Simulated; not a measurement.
# Br2Fe2S4, PBE +U: a self-consistent calculation at fixed positions

Program: an electronic-structure code (development build), plane waves with its own PAW datasets. The cell is a known structure type with other elements put in, at an estimated volume. It was generated, and needn't be a real material.

## Input

Lengths are in Å, energies in eV and positions fractional. Keys for the starting density, mixing and convergence are left out.

```yaml
crystal:
  lattice:
    - [0.0, 5.74030916, 0.0]
    - [5.74030916, 0.0, 0.0]
    - [2.87015508, 2.87015508, -5.64171601]
  atoms:
    - { symbol: Br, position: [0.0, 0.0, 0.0] }
    - { symbol: Br, position: [0.75, 0.25, 0.5] }
    - { symbol: Fe, position: [0.5, 0.5, 0.0] }
    - { symbol: Fe, position: [0.25, 0.75, 0.5] }
    - { symbol: S, position: [0.375, 0.395, 0.75] }
    - { symbol: S, position: [0.605, 0.125, 0.25] }
    - { symbol: S, position: [0.875, 0.855, 0.75] }
    - { symbol: S, position: [0.145, 0.625, 0.25] }
kpoints:
  mp_grid: { grid: [4, 4, 3], shift: [0.5, 0.5, 0.0] }
magnetization:
  spin_polarized: false
scf:
  occupations: { method: methfessel_paxton, width: 0.2464 }
hamiltonian:
  pseudopotentials: { kind: paw }
  xc: pbe
  hubbard:
    projectors: all-electron-ortho-atomic
    sites: [{ species: Fe, l: d, u_eff: 3.71 }]
basis:
  ecutwfc: 420
```

## Result

- Free energy: -18123.0660 eV per cell, -2265.3832 eV per atom (its zero depends on the PAW datasets)
- Energy extrapolated to zero smearing: -18123.0712 eV per cell
- Valence electrons: 70
- k-points at the start of the run: 24 (the crystal's symmetry wasn't imposed)
- Spin: not polarised

Electrons near each atom are the smooth valence density's integral over a sphere (radii in Å: Br 1.40, Fe 1.40, S 1.32). The spheres may overlap, only waves up to 11 Å⁻¹ are summed, and the values aren't ionic charges.

| Atom | Electrons |
|---|---|
| Br 1 | 6.04 |
| Br 2 | 6.04 |
| Fe 3 | 15.36 |
| Fe 4 | 15.36 |
| S 5 | 5.20 |
| S 6 | 5.21 |
| S 7 | 5.20 |
| S 8 | 5.21 |

Eigenvalues of the Hubbard occupation matrices (for one spin):

- Fe 3 3d: 0.22 0.40 0.87 0.93 0.96
- Fe 4 3d: 0.22 0.40 0.87 0.93 0.96

Long-wave Fourier components of the smooth valence density, as its integral over the cell times exp(-iG·r), in electrons:

| h k l | d, Å | Re | Im |
|---|---|---|---|
| 0 0 1 | 5.642 | 0.00 | 0.08 |
| 0 1 1 | 5.116 | -9.77 | -9.77 |
| 1 0 1 | 5.116 | -9.75 | 9.75 |
| 0 1 0 | 5.116 | -9.77 | 9.77 |
| 1 0 0 | 5.116 | -9.75 | -9.75 |
| 1 -1 0 | 4.059 | -0.02 | 0.00 |
| 1 1 1 | 4.059 | 0.02 | 0.00 |
| 1 1 2 | 3.295 | 30.4 | -11.8 |
| 1 -1 1 | 3.295 | 30.4 | 11.8 |
| 1 -1 -1 | 3.295 | 30.4 | -11.8 |
| 1 1 0 | 3.295 | 30.4 | 11.8 |
| 0 1 2 | 3.146 | -8.13 | 8.13 |
| 1 0 2 | 3.146 | -8.23 | -8.22 |
| 0 1 -1 | 3.146 | -8.13 | -8.13 |

This state isn't known to be the ground state.
